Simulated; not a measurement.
# TlClO4, PBE: a self-consistent calculation at fixed positions

Program: an electronic-structure code (development build), plane waves with its own PAW datasets. The cell is strained, with displaced atoms. It was generated, and needn't be a real material.

## Input

Lengths are in Å, energies in eV and positions fractional. Keys for the starting density, mixing and convergence are left out.

```yaml
crystal:
  lattice:
    - [0.106955, 3.787242, 3.662593]
    - [3.722057, 0.091785, 3.677762]
    - [3.824316, 3.90467, -0.010473]
  atoms:
    - { symbol: Tl, position: [0.494629, 0.508678, 0.495995] }
    - { symbol: Cl, position: [0.989494, 0.99445, 0.009688] }
    - { symbol: O, position: [0.12208, 0.134755, 0.126664] }
    - { symbol: O, position: [0.611669, 0.13302, 0.132141] }
    - { symbol: O, position: [0.131343, 0.122584, 0.622831] }
    - { symbol: O, position: [0.123087, 0.614568, 0.135797] }
kpoints:
  mp_grid: { grid: [4, 4, 4], shift: [0.0, 0.5, 0.5] }
magnetization:
  spin_polarized: false
scf:
  occupations: { method: fermi_dirac }
  lower_state_search: "off"
hamiltonian:
  pseudopotentials: { kind: paw }
  xc: pbe
basis:
  ecutwfc: 420
```

## Result

- Free energy: -14782.6007 eV per cell, -2463.7668 eV per atom (its zero depends on the PAW datasets)
- Energy extrapolated to zero smearing: -14782.6007 eV per cell
- Valence electrons: 44
- k-points at the start of the run: 32
- Spin: not polarised

Electrons near each atom are the smooth valence density's integral over a sphere (radii in Å: Tl 1.40, Cl 1.28, O 0.95). The spheres may overlap, only waves up to 11 Å⁻¹ are summed, and the values aren't ionic charges.

| Atom | Electrons |
|---|---|
| Tl 1 | 11.09 |
| Cl 2 | 7.86 |
| O 3 | 5.51 |
| O 4 | 5.63 |
| O 5 | 5.52 |
| O 6 | 5.61 |

Long-wave Fourier components of the smooth valence density, as its integral over the cell times exp(-iG·r), in electrons:

| h k l | d, Å | Re | Im |
|---|---|---|---|
| 0 0 1 | 4.393 | 2.07 | -8.35 |
| 1 1 1 | 4.377 | 2.43 | 7.62 |
| 0 1 0 | 4.239 | 2.03 | -7.24 |
| 1 0 0 | 4.216 | 2.28 | -7.65 |
| 1 0 1 | 3.796 | 12.3 | 0.51 |
| 0 1 1 | 3.715 | 11.4 | -0.33 |
| 1 1 0 | 3.675 | 11.4 | 0.17 |
| 1 1 2 | 2.732 | 8.68 | -0.08 |
| 0 1 -1 | 2.650 | 8.31 | -1.00 |
| 2 1 1 | 2.631 | 8.22 | 0.23 |
| 1 2 1 | 2.615 | 8.16 | -0.17 |
| 1 0 -1 | 2.611 | 8.12 | 0.49 |
| 1 -1 0 | 2.584 | 7.97 | 0.36 |
| 1 0 2 | 2.317 | -8.40 | -5.27 |

This state isn't known to be the ground state.
